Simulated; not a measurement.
# Ge2Sm2H2Yb, PBE: a self-consistent calculation at fixed positions

Program: an electronic-structure code (development build), plane waves with its own PAW datasets. The cell is a stack of two films. It was generated, and needn't be a real material.

## Input

Lengths are in Å, energies in eV and positions fractional. Keys for the starting density, mixing and convergence are left out.

```yaml
crystal:
  lattice:
    - [3.970253, 0.063472, 0.011545]
    - [0.065066, 3.898438, 0.0568]
    - [0.030222, 0.14505, 10.028495]
  atoms:
    - { symbol: Ge, position: [0.858856, 0.428718, 0.156964] }
    - { symbol: Ge, position: [0.380137, 0.913298, 0.49487] }
    - { symbol: Sm, position: [0.373147, 0.941038, 0.160322] }
    - { symbol: Sm, position: [0.891526, 0.427873, 0.480513] }
    - { symbol: H, position: [0.930168, 0.244879, 0.942462] }
    - { symbol: H, position: [0.94423, 0.737295, 0.848503] }
    - { symbol: Yb, position: [0.43342, 0.239376, 0.756388] }
kpoints:
  mp_grid: { grid: [5, 5, 2], shift: [0.0, 0.5, 0.0] }
magnetization:
  spin_polarized: false
scf:
  occupations: { method: fermi_dirac }
  lower_state_search: "off"
hamiltonian:
  pseudopotentials: { kind: paw }
  xc: pbe
basis:
  ecutwfc: 420
```

## Result

- Free energy: -38896.7974 eV per cell, -5556.6853 eV per atom (its zero depends on the PAW datasets)
- Energy extrapolated to zero smearing: -38895.9985 eV per cell
- Valence electrons: 86
- k-points at the start of the run: 26
- Spin: not polarised

Electrons near each atom are the smooth valence density's integral over a sphere (radii in Å: Ge 1.40, Sm 1.40, H 0.66, Yb 1.40). The spheres may overlap, only waves up to 11 Å⁻¹ are summed, and the values aren't ionic charges.

| Atom | Electrons |
|---|---|
| Ge 1 | 13.07 |
| Ge 2 | 13.14 |
| Sm 3 | 13.78 |
| Sm 4 | 13.81 |
| H 5 | 0.53 |
| H 6 | 0.52 |
| Yb 7 | 21.93 |

Long-wave Fourier components of the smooth valence density, as its integral over the cell times exp(-iG·r), in electrons:

| h k l | d, Å | Re | Im |
|---|---|---|---|
| 0 0 1 | 10.025 | -10.5 | -2.10 |
| 0 0 2 | 5.013 | -5.88 | -15.5 |
| 1 0 0 | 3.969 | -15.8 | -6.89 |
| 0 1 0 | 3.896 | 1.07 | -18.4 |
| 1 0 1 | 3.697 | 8.83 | -14.2 |
| 1 0 -1 | 3.683 | -7.91 | 18.0 |
| 0 1 1 | 3.667 | 16.2 | -0.70 |
| 0 1 -1 | 3.596 | -16.9 | -4.82 |
| 0 0 3 | 3.342 | -41.6 | -23.8 |
| 0 1 2 | 3.120 | 0.17 | 16.8 |
| 1 0 2 | 3.119 | 15.7 | 6.53 |
| 1 0 -2 | 3.104 | 14.9 | 4.29 |
| 0 1 -2 | 3.034 | -1.15 | 17.9 |
| 1 1 0 | 2.826 | -18.6 | -18.6 |

This state isn't known to be the ground state.
